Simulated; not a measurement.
# Pb4Fe3O8Cl, r2SCAN: a self-consistent calculation at fixed positions

Program: an electronic-structure code (development build), plane waves with its own PAW datasets. The cell is strained, with displaced atoms. It was generated, and needn't be a real material.

## Input

Lengths are in Å, energies in eV and positions fractional. Keys for the starting density, mixing and convergence are left out.

```yaml
crystal:
  lattice:
    - [3.908807, 0.052722, 0.020128]
    - [0.052722, 3.889994, -0.075583]
    - [0.078611, -0.295198, 14.925813]
  atoms:
    - { symbol: Pb, position: [0.022121, 0.989861, 0.000223] }
    - { symbol: Pb, position: [0.977373, 0.005657, 0.237393] }
    - { symbol: Pb, position: [0.993301, 0.014323, 0.500406] }
    - { symbol: Pb, position: [0.983006, 0.004702, 0.745407] }
    - { symbol: Fe, position: [0.500493, 0.495768, 0.363815] }
    - { symbol: Fe, position: [0.482674, 0.50178, 0.617956] }
    - { symbol: Fe, position: [0.501877, 0.505968, 0.870687] }
    - { symbol: O, position: [0.497124, 0.998729, 0.340498] }
    - { symbol: O, position: [0.993334, 0.504165, 0.337818] }
    - { symbol: O, position: [0.491746, 0.497099, 0.48048] }
    - { symbol: O, position: [0.514152, 0.013829, 0.607416] }
    - { symbol: O, position: [0.007229, 0.495773, 0.605575] }
    - { symbol: O, position: [0.496279, 0.510313, 0.749192] }
    - { symbol: O, position: [0.51403, 0.99147, 0.915633] }
    - { symbol: O, position: [0.983714, 0.509194, 0.916971] }
    - { symbol: Cl, position: [0.505277, 0.516731, 0.122713] }
kpoints:
  mp_grid: { grid: [5, 5, 2], shift: [0.5, 0.5, 0.0] }
magnetization:
  spin_polarized: false
scf:
  occupations: { method: gaussian, width: 0.2101 }
  lower_state_search: "off"
hamiltonian:
  pseudopotentials: { kind: paw }
  xc: r2scan
basis:
  ecutwfc: 500
```

## Result

- Free energy: -66768.6008 eV per cell, -4173.0375 eV per atom (its zero depends on the PAW datasets)
- Energy extrapolated to zero smearing: -66768.4353 eV per cell
- Valence electrons: 159
- k-points at the start of the run: 26
- Spin: not polarised

Electrons near each atom are the smooth valence density's integral over a sphere (radii in Å: Pb 1.40, Fe 1.40, O 0.95, Cl 1.28). The spheres may overlap, only waves up to 11 Å⁻¹ are summed, and the values aren't ionic charges.

| Atom | Electrons |
|---|---|
| Pb 1 | 12.00 |
| Pb 2 | 11.86 |
| Pb 3 | 11.82 |
| Pb 4 | 11.73 |
| Fe 5 | 16.52 |
| Fe 6 | 16.45 |
| Fe 7 | 16.08 |
| O 8 | 5.66 |
| O 9 | 5.65 |
| O 10 | 5.69 |
| O 11 | 5.69 |
| O 12 | 5.70 |
| O 13 | 5.69 |
| O 14 | 5.66 |
| O 15 | 5.67 |
| Cl 16 | 6.22 |

Long-wave Fourier components of the smooth valence density, as its integral over the cell times exp(-iG·r), in electrons:

| h k l | d, Å | Re | Im |
|---|---|---|---|
| 0 0 1 | 14.917 | -16.8 | 13.9 |
| 0 0 2 | 7.458 | 2.08 | 16.2 |
| 0 0 3 | 4.972 | 14.5 | 20.2 |
| 1 0 0 | 3.908 | -16.1 | 1.28 |
| 0 1 0 | 3.887 | -16.0 | 0.33 |
| 0 1 -1 | 3.798 | 11.7 | 12.5 |
| 1 0 1 | 3.790 | 11.9 | -9.05 |
| 1 0 -1 | 3.770 | 10.2 | 10.0 |
| 0 0 4 | 3.729 | -17.1 | -4.90 |
| 0 1 1 | 3.725 | 10.6 | -6.33 |
| 0 1 -2 | 3.504 | 2.21 | 10.9 |
| 1 0 2 | 3.477 | -0.14 | -13.8 |
| 1 0 -2 | 3.445 | 3.38 | 8.36 |
| 0 1 2 | 3.392 | 0.67 | -10.7 |

This state isn't known to be the ground state.
